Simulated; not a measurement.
# Cs2NaVCl6, a composed functional: a self-consistent calculation at fixed positions

Program: an electronic-structure code (development build), plane waves with its own PAW datasets. The cell is a slab in vacuum. It was generated, and needn't be a real material.

## Input

Lengths are in Å, energies in eV and positions fractional. Keys for the starting density, mixing and convergence are left out.

```yaml
crystal:
  lattice:
    - [6.897726, 0.0, 0.0]
    - [3.375795, -6.415302, 0.0]
    - [0.0, 0.0, 21.53832734]
  atoms:
    - { symbol: Cs, position: [0.429947, 0.345973, 0.45972088] }
    - { symbol: Cs, position: [0.097576, 0.019755, 0.60491983] }
    - { symbol: Na, position: [0.726112, 0.701417, 0.52986587] }
    - { symbol: V, position: [0.022433, 0.052365, 0.39464532] }
    - { symbol: Cl, position: [0.127965, 0.502774, 0.603465] }
    - { symbol: Cl, position: [0.581479, 0.040542, 0.60150198] }
    - { symbol: Cl, position: [0.370972, 0.891627, 0.45480537] }
    - { symbol: Cl, position: [0.903298, 0.323012, 0.45676911] }
    - { symbol: Cl, position: [0.890132, 0.876465, 0.46862267] }
    - { symbol: Cl, position: [0.570279, 0.513217, 0.60535468] }
kpoints:
  mp_grid: { grid: [3, 3, 1], shift: [0.5, 0.5, 0.0] }
magnetization:
  spin_polarized: false
scf:
  occupations: { method: fermi_dirac }
  lower_state_search: "off"
hamiltonian:
  pseudopotentials: { kind: paw }
  xc: { exchange: r2scan, correlation: pbesol }
efield:
  axis: 3
  dipole_correction: true
  amplitude: -0.1
basis:
  ecutwfc: 500
```

## Result

- Free energy: -22333.8501 eV per cell, -2233.3850 eV per atom (its zero depends on the PAW datasets)
- Energy extrapolated to zero smearing: -22333.6671 eV per cell
- Valence electrons: 82
- k-points at the start of the run: 5
- Spin: not polarised

Electrons near each atom are the smooth valence density's integral over a sphere (radii in Å: Cs 1.40, Na 1.40, V 1.40, Cl 1.28). The spheres may overlap, only waves up to 11 Å⁻¹ are summed, and the values aren't ionic charges.

| Atom | Electrons |
|---|---|
| Cs 1 | 6.69 |
| Cs 2 | 6.69 |
| Na 3 | 8.36 |
| V 4 | 11.86 |
| Cl 5 | 6.09 |
| Cl 6 | 6.17 |
| Cl 7 | 6.24 |
| Cl 8 | 6.31 |
| Cl 9 | 6.25 |
| Cl 10 | 6.11 |

Long-wave Fourier components of the smooth valence density, as the integral over the cell of the density times exp(-iG·r), in electrons:

| h k l | d, Å | Re | Im |
|---|---|---|---|
| 0 0 1 | 21.538 | -71.0 | 4.65 |
| 0 0 2 | 10.769 | 43.2 | -5.17 |
| 0 0 3 | 7.179 | -11.4 | 0.26 |
| 0 1 0 | 6.415 | 11.3 | -0.55 |
| 0 1 1 | 6.148 | -12.5 | -8.06 |
| 0 1 -1 | 6.148 | -5.35 | 6.72 |
| 1 0 0 | 6.104 | 8.06 | 4.05 |
| 1 1 0 | 6.046 | 6.32 | -6.89 |
| 1 0 1 | 5.873 | -7.13 | -12.1 |
| 1 0 -1 | 5.873 | -4.96 | 2.55 |
| 1 1 1 | 5.821 | -7.50 | -1.11 |
| 1 1 -1 | 5.821 | -0.14 | 12.6 |
| 0 1 2 | 5.511 | 9.26 | 15.4 |
| 0 1 -2 | 5.511 | -3.17 | -8.11 |

This state isn't known to be the ground state.
